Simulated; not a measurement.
# Sn2As2Li6, r2SCAN: a self-consistent calculation at fixed positions

Program: an electronic-structure code (development build), plane waves with its own PAW datasets. The cell is a known structure type with other elements put in, at an estimated volume. It was generated, and needn't be a real material.

## Input

Lengths are in Å, energies in eV and positions fractional. Keys for the starting density, mixing and convergence are left out.

```yaml
crystal:
  lattice:
    - [0.0, 5.743738, 0.0]
    - [5.743738, 0.0, 0.0]
    - [2.871869, 2.871869, -4.321734]
  atoms:
    - { symbol: Sn, position: [0.0, 0.0, 0.0] }
    - { symbol: Sn, position: [0.5, 0.5, 0.0] }
    - { symbol: As, position: [0.75, 0.25, 0.5] }
    - { symbol: As, position: [0.25, 0.75, 0.5] }
    - { symbol: Li, position: [0.685, 0.185, 0.0] }
    - { symbol: Li, position: [0.185, 0.315, 0.0] }
    - { symbol: Li, position: [0.315, 0.815, 0.0] }
    - { symbol: Li, position: [0.815, 0.685, 0.0] }
    - { symbol: Li, position: [0.25, 0.25, 0.5] }
    - { symbol: Li, position: [0.75, 0.75, 0.5] }
kpoints:
  mp_grid: { grid: [4, 4, 4], shift: [0.0, 0.0, 0.0] }
magnetization:
  spin_polarized: false
scf:
  occupations: { method: fermi_dirac }
  lower_state_search: "off"
hamiltonian:
  pseudopotentials: { kind: paw }
  xc: r2scan
basis:
  ecutwfc: 500
```

## Result

- Free energy: -23029.1313 eV per cell, -2302.9131 eV per atom (its zero depends on the PAW datasets)
- Energy extrapolated to zero smearing: -23029.0639 eV per cell
- Valence electrons: 76
- k-points at the start of the run: 13
- Spin: not polarised

Electrons near each atom are the smooth valence density's integral over a sphere (radii in Å: Sn 1.40, As 1.40, Li 1.40). The spheres may overlap, only waves up to 11 Å⁻¹ are summed, and the values aren't ionic charges.

| Atom | Electrons |
|---|---|
| Sn 1 | 12.81 |
| Sn 2 | 12.81 |
| As 3 | 13.86 |
| As 4 | 13.86 |
| Li 5 | 3.83 |
| Li 6 | 3.83 |
| Li 7 | 3.83 |
| Li 8 | 3.83 |
| Li 9 | 3.53 |
| Li 10 | 3.53 |

Long-wave Fourier components of the smooth valence density, as its integral over the cell times exp(-iG·r), in electrons:

| h k l | d, Å | Re | Im |
|---|---|---|---|
| 0 0 1 | 4.322 | 1.30 | 0.00 |
| 1 1 1 | 4.061 | -0.32 | 0.00 |
| 1 -1 0 | 4.061 | -0.32 | 0.00 |
| 1 1 0 | 2.960 | 31.2 | 0.00 |
| 1 1 2 | 2.960 | 31.2 | 0.00 |
| 1 -1 1 | 2.960 | 31.2 | 0.00 |
| 1 -1 -1 | 2.960 | 31.2 | 0.00 |
| 0 2 1 | 2.872 | 33.8 | 0.00 |
| 2 0 1 | 2.872 | 33.8 | 0.00 |
| 1 2 1 | 2.462 | 4.46 | 0.00 |
| 1 2 2 | 2.462 | 4.46 | 0.00 |
| 1 -2 0 | 2.462 | -4.46 | 0.00 |
| 1 -2 -1 | 2.462 | -4.46 | 0.00 |
| 2 1 1 | 2.462 | -4.46 | 0.00 |

This state isn't known to be the ground state.
